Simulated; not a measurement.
# TaN, a composed functional: a self-consistent calculation at fixed positions

Program: an electronic-structure code (development build), plane waves with its own PAW datasets. The cell matches entry 2310957 of the Crystallography Open Database, at 1.008 times its volume per atom.

## Input

Lengths are in Å, energies in eV and positions fractional. Keys for the starting density, mixing and convergence are left out.

```yaml
crystal:
  lattice:
    - [0.0, 2.184541, 2.184541]
    - [2.184541, 0.0, 2.184541]
    - [2.184541, 2.184541, 0.0]
  atoms:
    - { symbol: Ta, position: [0.5, 0.5, 0.5] }
    - { symbol: "N", position: [0.0, 0.0, 0.0] }
kpoints:
  mp_grid: { grid: [7, 7, 7], shift: [0.0, 0.0, 0.0] }
magnetization:
  spin_polarized: false
scf:
  occupations: { method: gaussian, width: 0.0152 }
  lower_state_search: "off"
hamiltonian:
  pseudopotentials: { kind: paw }
  xc: { exchange: r2scan, correlation: pbesol }
basis:
  ecutwfc: 500
```

## Result

- Free energy: -10344.5631 eV per cell, -5172.2815 eV per atom (its zero depends on the PAW datasets)
- Energy extrapolated to zero smearing: -10344.5629 eV per cell
- Valence electrons: 18
- k-points at the start of the run: 20
- Spin: not polarised

Electrons near each atom are the smooth valence density's integral over a sphere (radii in Å: Ta 1.40, N 1.02). The spheres may overlap, only waves up to 11 Å⁻¹ are summed, and the values aren't ionic charges.

| Atom | Electrons |
|---|---|
| Ta 1 | 11.66 |
| N 2 | 5.24 |

Long-wave Fourier components of the smooth valence density, as its integral over the cell times exp(-iG·r), in electrons:

| h k l | d, Å | Re | Im |
|---|---|---|---|
| 0 0 1 | 2.522 | -2.30 | 0.00 |
| 0 1 0 | 2.522 | -2.30 | 0.00 |
| 1 0 0 | 2.522 | -2.30 | 0.00 |
| 1 1 1 | 2.522 | -2.30 | 0.00 |
| 0 1 1 | 2.184 | 6.56 | 0.00 |
| 1 0 1 | 2.184 | 6.56 | 0.00 |
| 1 1 0 | 2.184 | 6.56 | 0.00 |
| 0 1 -1 | 1.545 | 2.89 | 0.00 |
| 1 0 -1 | 1.545 | 2.89 | 0.00 |
| 1 1 2 | 1.545 | 2.89 | 0.00 |
| 1 2 1 | 1.545 | 2.89 | 0.00 |
| 1 -1 0 | 1.545 | 2.89 | 0.00 |
| 2 1 1 | 1.545 | 2.89 | 0.00 |
| 0 1 2 | 1.317 | -0.21 | 0.00 |

This state isn't known to be the ground state.
